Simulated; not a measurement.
# Sb2Na2Ti2O, PBE +U: a self-consistent calculation at fixed positions

Program: an electronic-structure code (development build), plane waves with its own PAW datasets. The cell is a slab in vacuum. It was generated, and needn't be a real material.

## Input

Lengths are in Å, energies in eV and positions fractional. Keys for the starting density, mixing and convergence are left out.

```yaml
crystal:
  lattice:
    - [5.96066, 0.0, 0.0]
    - [-0.050356, 8.865592, 0.0]
    - [0.0, 0.0, 15.569045]
  atoms:
    - { symbol: Sb, position: [0.941246, 0.798532, 0.072205] }
    - { symbol: Sb, position: [0.410508, 0.354366, 0.153857] }
    - { symbol: Na, position: [0.964239, 0.455469, 0.137251] }
    - { symbol: Na, position: [0.425778, 0.700483, 0.089305] }
    - { symbol: Ti, position: [0.694391, 0.086103, 0.113514], spin: 1.0 }
    - { symbol: Ti, position: [0.188519, 0.070006, 0.11357], spin: 1.0 }
    - { symbol: O, position: [0.4456, 0.008332, 0.02441] }
kpoints:
  mp_grid: { grid: [3, 2, 1], shift: [0.0, 0.0, 0.0] }
magnetization:
  spin_polarized: true
scf:
  occupations: { method: fermi_dirac }
hamiltonian:
  pseudopotentials: { kind: paw }
  xc: pbe
  hubbard:
    projectors: all-electron-ortho-atomic
    sites: [{ species: Ti, l: d, u_eff: 5.97 }]
basis:
  ecutwfc: 420
```

## Result

- Free energy: -21500.0930 eV per cell, -3071.4419 eV per atom (its zero depends on the PAW datasets)
- Energy extrapolated to zero smearing: -21500.0397 eV per cell
- Valence electrons: 78
- k-points at the start of the run: 4
- Spin: collinear
- Total spin moment of the cell: about 2.0 μB

Electrons near each atom are the smooth valence density's integral over a sphere (radii in Å: Sb 1.40, Na 1.40, Ti 1.40, O 0.95). The spheres may overlap, only waves up to 11 Å⁻¹ are summed, and the values aren't ionic charges. The spin moments are the program's own, from other spheres that don't overlap.

| Atom | Electrons | Spin moment, μB |
|---|---|---|
| Sb 1 | 13.08 | -0.41 |
| Sb 2 | 13.12 | -0.30 |
| Na 3 | 8.25 | -0.01 |
| Na 4 | 8.22 | -0.02 |
| Ti 5 | 10.58 | 1.36 |
| Ti 6 | 10.56 | 1.24 |
| O 7 | 5.51 | -0.31 |

Long-wave Fourier components of the smooth valence density, as its integral over the cell times exp(-iG·r), in electrons:

| h k l | d, Å | Re | Im |
|---|---|---|---|
| 0 0 1 | 15.569 | 58.3 | -46.0 |
| 0 1 0 | 8.866 | 10.4 | -2.74 |
| 0 0 2 | 7.785 | 14.7 | -62.6 |
| 0 1 1 | 7.704 | 4.42 | 2.11 |
| 0 1 -1 | 7.704 | 19.3 | 3.56 |
| 1 0 0 | 5.961 | -3.45 | -5.92 |
| 0 1 2 | 5.850 | 8.75 | 8.01 |
| 0 1 -2 | 5.850 | 18.0 | 18.3 |
| 1 0 1 | 5.567 | -5.95 | -1.27 |
| 1 0 -1 | 5.567 | 2.76 | -5.55 |
| 0 0 3 | 5.190 | -22.5 | -45.8 |
| 1 -1 0 | 4.960 | 4.52 | -8.28 |
| 1 1 0 | 4.934 | -5.12 | 13.3 |
| 1 0 2 | 4.733 | -3.11 | 2.08 |

A later search on this cell and these settings reached a lower state, so the state above isn't the ground state.
